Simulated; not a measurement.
# AgRhLi2, a composed functional: a self-consistent calculation at fixed positions

Program: an electronic-structure code (development build), plane waves with its own PAW datasets. The cell is a known structure type with other elements put in, then strained and with its atoms displaced. It was generated, and needn't be a real material.

## Input

Lengths are in Å, energies in eV and positions fractional. Keys for the starting density, mixing and convergence are left out.

```yaml
crystal:
  lattice:
    - [0.067233, 2.857188, 3.039943]
    - [2.96057, 0.098228, 3.008948]
    - [3.204949, 3.070572, -0.146152]
  atoms:
    - { symbol: Ag, position: [0.819475, 0.792033, 0.659524] }
    - { symbol: Rh, position: [0.932449, 0.033508, 0.993049] }
    - { symbol: Li, position: [0.512303, 0.537878, 0.481637] }
    - { symbol: Li, position: [0.306923, 0.301647, 0.228493] }
kpoints:
  mp_grid: { grid: [5, 5, 5], shift: [0.0, 0.0, 0.5] }
magnetization:
  spin_polarized: false
scf:
  occupations: { method: fermi_dirac, width: 0.0469 }
  lower_state_search: "off"
hamiltonian:
  pseudopotentials: { kind: paw }
  xc: { exchange: r2scan, correlation: pbesol }
basis:
  ecutwfc: 500
```

## Result

- Free energy: -14445.8926 eV per cell, -3611.4732 eV per atom (its zero depends on the PAW datasets)
- Energy extrapolated to zero smearing: -14445.8902 eV per cell
- Valence electrons: 42
- k-points at the start of the run: 63
- Spin: not polarised

Electrons near each atom are the smooth valence density's integral over a sphere (radii in Å: Ag 1.40, Rh 1.40, Li 1.40). The spheres may overlap, only waves up to 11 Å⁻¹ are summed, and the values aren't ionic charges.

| Atom | Electrons |
|---|---|
| Ag 1 | 18.39 |
| Rh 2 | 16.40 |
| Li 3 | 3.07 |
| Li 4 | 3.34 |

Long-wave Fourier components of the smooth valence density, as its integral over the cell times exp(-iG·r), in electrons:

| h k l | d, Å | Re | Im |
|---|---|---|---|
| 0 0 1 | 3.717 | 3.01 | 10.3 |
| 1 1 1 | 3.493 | 8.93 | -8.56 |
| 1 0 0 | 3.374 | 13.8 | 15.6 |
| 0 1 0 | 3.336 | 12.4 | 9.25 |
| 1 1 0 | 3.092 | 1.27 | 11.4 |
| 0 1 1 | 3.033 | -1.40 | -5.55 |
| 1 0 1 | 2.902 | -2.84 | 3.57 |
| 1 0 -1 | 2.227 | 15.2 | -6.21 |
| 1 1 2 | 2.213 | 19.1 | 5.59 |
| 0 1 -1 | 2.153 | 16.3 | -9.92 |
| 1 2 1 | 2.108 | 17.9 | -4.94 |
| 2 1 1 | 2.081 | 15.3 | -1.86 |
| 1 -1 0 | 1.997 | 16.4 | 2.67 |
| 1 1 -1 | 1.918 | 11.3 | 3.00 |

This state isn't known to be the ground state.
